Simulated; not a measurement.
# Bi2Cd2I2Se4, PBE: a self-consistent calculation at fixed positions

Program: an electronic-structure code (development build), plane waves with its own PAW datasets. The cell matches entry 4001496 of the Crystallography Open Database, at 1.045 times its volume per atom.

## Input

Lengths are in Å, energies in eV and positions fractional. Keys for the starting density, mixing and convergence are left out.

```yaml
crystal:
  lattice:
    - [0.0, 4.253695, 0.0]
    - [6.930013, -2.126848, 0.0]
    - [0.158854, 0.0, -10.341797]
  atoms:
    - { symbol: Bi, position: [0.28679, 0.57358, 0.31286] }
    - { symbol: Bi, position: [0.71321, 0.42642, 0.68714] }
    - { symbol: Cd, position: [0.0, 0.0, 0.5] }
    - { symbol: Cd, position: [0.0, 0.0, 0.0] }
    - { symbol: I, position: [0.36088, 0.72176, 0.9234] }
    - { symbol: I, position: [0.63912, 0.27824, 0.0766] }
    - { symbol: Se, position: [0.92128, 0.84256, 0.25835] }
    - { symbol: Se, position: [0.07872, 0.15744, 0.74165] }
    - { symbol: Se, position: [0.35803, 0.71606, 0.55798] }
    - { symbol: Se, position: [0.64197, 0.28394, 0.44202] }
kpoints:
  mp_grid: { grid: [5, 3, 2], shift: [0.0, 0.0, 0.5] }
magnetization:
  spin_polarized: false
scf:
  occupations: { method: fermi_dirac }
  lower_state_search: "off"
hamiltonian:
  pseudopotentials: { kind: paw }
  xc: pbe
basis:
  ecutwfc: 420
```

## Result

- Free energy: -78208.8257 eV per cell, -7820.8826 eV per atom (its zero depends on the PAW datasets)
- Energy extrapolated to zero smearing: -78208.8255 eV per cell
- Valence electrons: 168
- k-points at the start of the run: 15
- Spin: not polarised

Electrons near each atom are the smooth valence density's integral over a sphere (radii in Å: Bi 1.40, Cd 1.40, I 1.40, Se 1.40). The spheres may overlap, only waves up to 11 Å⁻¹ are summed, and the values aren't ionic charges.

| Atom | Electrons |
|---|---|
| Bi 1 | 12.63 |
| Bi 2 | 12.63 |
| Cd 3 | 18.59 |
| Cd 4 | 18.56 |
| I 5 | 15.08 |
| I 6 | 15.08 |
| Se 7 | 14.95 |
| Se 8 | 14.95 |
| Se 9 | 14.94 |
| Se 10 | 14.94 |

Long-wave Fourier components of the smooth valence density, as its integral over the cell times exp(-iG·r), in electrons:

| h k l | d, Å | Re | Im |
|---|---|---|---|
| 0 0 1 | 10.342 | -12.5 | 0.00 |
| 0 1 0 | 6.929 | 18.0 | 0.00 |
| 0 1 1 | 5.798 | 19.2 | 0.00 |
| 0 1 -1 | 5.716 | -1.98 | 0.00 |
| 0 0 2 | 5.171 | 27.1 | 0.00 |
| 0 1 2 | 4.175 | 11.5 | 0.00 |
| 0 1 -2 | 4.114 | 36.2 | 0.00 |
| 1 0 0 | 4.066 | 17.2 | 0.00 |
| 1 -1 0 | 4.066 | 17.2 | 0.00 |
| 1 0 1 | 3.790 | 11.2 | 0.00 |
| 1 -1 -1 | 3.790 | 11.2 | 0.00 |
| 1 0 -1 | 3.779 | -8.52 | 0.00 |
| 1 -1 1 | 3.779 | -8.52 | 0.00 |
| 0 2 0 | 3.465 | -12.2 | 0.00 |

This state isn't known to be the ground state.
